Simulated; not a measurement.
# O6La2V, r2SCAN +U: a self-consistent calculation at fixed positions

Program: an electronic-structure code (development build), plane waves with its own PAW datasets. The cell is a known structure type with other elements put in, at an estimated volume. It was generated, and needn't be a real material.

## Input

Lengths are in Å, energies in eV and positions fractional. Keys for the starting density, mixing and convergence are left out.

```yaml
crystal:
  lattice:
    - [0.0, 4.118098, 0.0]
    - [4.118098, 0.0, 0.0]
    - [2.059049, 2.059049, -8.051893]
  atoms:
    - { symbol: O, position: [0.31, 0.31, 0.88] }
    - { symbol: O, position: [0.69, 0.19, 0.12] }
    - { symbol: O, position: [0.81, 0.81, 0.88] }
    - { symbol: O, position: [0.19, 0.69, 0.12] }
    - { symbol: O, position: [0.75, 0.25, 0.5] }
    - { symbol: O, position: [0.25, 0.75, 0.5] }
    - { symbol: La, position: [0.174, 0.174, 0.652] }
    - { symbol: La, position: [0.826, 0.826, 0.348] }
    - { symbol: V, position: [0.5, 0.5, 0.0] }
kpoints:
  mp_grid: { grid: [5, 5, 3], shift: [0.0, 0.0, 0.5] }
magnetization:
  spin_polarized: true
scf:
  occupations: { method: fermi_dirac, width: 0.0252 }
hamiltonian:
  pseudopotentials: { kind: paw }
  xc: r2scan
  hubbard:
    projectors: all-electron-ortho-atomic
    sites: [{ species: V, l: d, u: 7.0, j: 0.65 }]
    double_counting: amf
basis:
  ecutwfc: 500
```

## Result

- Free energy: -18868.5541 eV per cell, -2096.5060 eV per atom (its zero depends on the PAW datasets)
- Energy extrapolated to zero smearing: -18868.5471 eV per cell
- Valence electrons: 71
- k-points at the start of the run: 24
- Spin: collinear
- Total spin moment of the cell: about 1.0 μB

Electrons near each atom are the smooth valence density's integral over a sphere (radii in Å: O 0.95, La 1.40, V 1.40). The spheres may overlap, only waves up to 11 Å⁻¹ are summed, and the values aren't ionic charges. The spin moments are the program's own, from other spheres that don't overlap.

| Atom | Electrons | Spin moment, μB |
|---|---|---|
| O 1 | 5.66 | 0.21 |
| O 2 | 5.66 | 0.21 |
| O 3 | 5.66 | 0.21 |
| O 4 | 5.66 | 0.21 |
| O 5 | 5.72 | 0.11 |
| O 6 | 5.72 | 0.11 |
| La 7 | 8.30 | 0.00 |
| La 8 | 8.30 | 0.00 |
| V 9 | 14.27 | -0.11 |

Eigenvalues of the Hubbard occupation matrices (spin up; spin down):

- V 9 3d: 0.23 0.26 0.34 0.34 0.35; 0.29 0.33 0.36 0.37 0.37

Long-wave Fourier components of the smooth valence density, as its integral over the cell times exp(-iG·r), in electrons:

| h k l | d, Å | Re | Im |
|---|---|---|---|
| 0 0 1 | 8.052 | 6.49 | 0.00 |
| 0 0 2 | 4.026 | 17.7 | 0.00 |
| 0 1 0 | 3.990 | -4.12 | 0.00 |
| 1 0 0 | 3.990 | -4.12 | 0.00 |
| 0 1 1 | 3.990 | -4.12 | 0.00 |
| 1 0 1 | 3.990 | -4.12 | 0.00 |
| 0 1 2 | 3.267 | -17.8 | 0.00 |
| 0 1 -1 | 3.267 | -17.8 | 0.00 |
| 1 0 2 | 3.267 | -17.8 | 0.00 |
| 1 0 -1 | 3.267 | -17.8 | 0.00 |
| 1 1 1 | 2.912 | 6.68 | 0.00 |
| 1 -1 0 | 2.912 | 6.68 | 0.00 |
| 1 1 0 | 2.738 | 12.3 | 11.7 |
| 1 1 2 | 2.738 | 12.3 | -11.7 |

This state isn't known to be the ground state.
